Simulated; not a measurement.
# Yb4Ge4Ir2, PBE: a self-consistent calculation at fixed positions

Program: an electronic-structure code (development build), plane waves with its own PAW datasets. The cell is strained, with displaced atoms. It was generated, and needn't be a real material.

## Input

Lengths are in Å, energies in eV and positions fractional. Keys for the starting density, mixing and convergence are left out.

```yaml
crystal:
  lattice:
    - [-0.008459, 4.192646, -0.03802]
    - [5.200254, -2.106597, 0.009321]
    - [-0.599807, 2.178741, -9.054965]
  atoms:
    - { symbol: Yb, position: [0.186783, 0.256832, 0.880738] }
    - { symbol: Yb, position: [0.796267, 0.73304, 0.111041] }
    - { symbol: Ge, position: [0.345191, 0.252377, 0.555172] }
    - { symbol: Ge, position: [0.640012, 0.753043, 0.450142] }
    - { symbol: Ge, position: [0.467968, 0.831212, 0.886637] }
    - { symbol: Ge, position: [0.515105, 0.154185, 0.116719] }
    - { symbol: Ir, position: [0.287421, 0.887999, 0.337844] }
    - { symbol: Ir, position: [0.717527, 0.126007, 0.66872] }
    - { symbol: Yb, position: [0.01378, 0.688806, 0.676216] }
    - { symbol: Yb, position: [0.001109, 0.325218, 0.324188] }
kpoints:
  mp_grid: { grid: [5, 4, 2], shift: [0.5, 0.5, 0.0] }
magnetization:
  spin_polarized: false
scf:
  occupations: { method: fermi_dirac }
  lower_state_search: "off"
hamiltonian:
  pseudopotentials: { kind: paw }
  xc: pbe
basis:
  ecutwfc: 420
```

## Result

- Free energy: -96237.8787 eV per cell, -9623.7879 eV per atom (its zero depends on the PAW datasets)
- Energy extrapolated to zero smearing: -96237.6075 eV per cell
- Valence electrons: 186
- k-points at the start of the run: 20
- Spin: not polarised

Electrons near each atom are the smooth valence density's integral over a sphere (radii in Å: Yb 1.40, Ge 1.40, Ir 1.40). The spheres may overlap, only waves up to 11 Å⁻¹ are summed, and the values aren't ionic charges.

| Atom | Electrons |
|---|---|
| Yb 1 | 22.14 |
| Yb 2 | 22.10 |
| Ge 3 | 13.27 |
| Ge 4 | 13.25 |
| Ge 5 | 13.20 |
| Ge 6 | 13.22 |
| Ir 7 | 16.19 |
| Ir 8 | 16.18 |
| Yb 9 | 22.15 |
| Yb 10 | 22.12 |

Long-wave Fourier components of the smooth valence density, as its integral over the cell times exp(-iG·r), in electrons:

| h k l | d, Å | Re | Im |
|---|---|---|---|
| 0 0 1 | 9.036 | -7.67 | 1.46 |
| 0 1 0 | 5.185 | 13.4 | 0.33 |
| 0 1 -1 | 4.627 | 0.33 | 0.00 |
| 0 0 2 | 4.518 | -10.6 | 0.18 |
| 0 1 1 | 4.378 | 8.39 | 1.71 |
| 1 -1 1 | 3.836 | 17.1 | 0.07 |
| 1 0 0 | 3.802 | 9.60 | -2.75 |
| 1 0 1 | 3.791 | 3.33 | 3.89 |
| 1 -1 0 | 3.772 | 0.37 | 1.21 |
| 0 1 -2 | 3.519 | -15.4 | 2.92 |
| 1 -1 2 | 3.330 | -17.8 | -0.52 |
| 0 1 2 | 3.304 | 18.5 | 3.27 |
| 1 0 -1 | 3.274 | -19.6 | -0.18 |
| 1 0 2 | 3.253 | 13.3 | 3.17 |

This state isn't known to be the ground state.
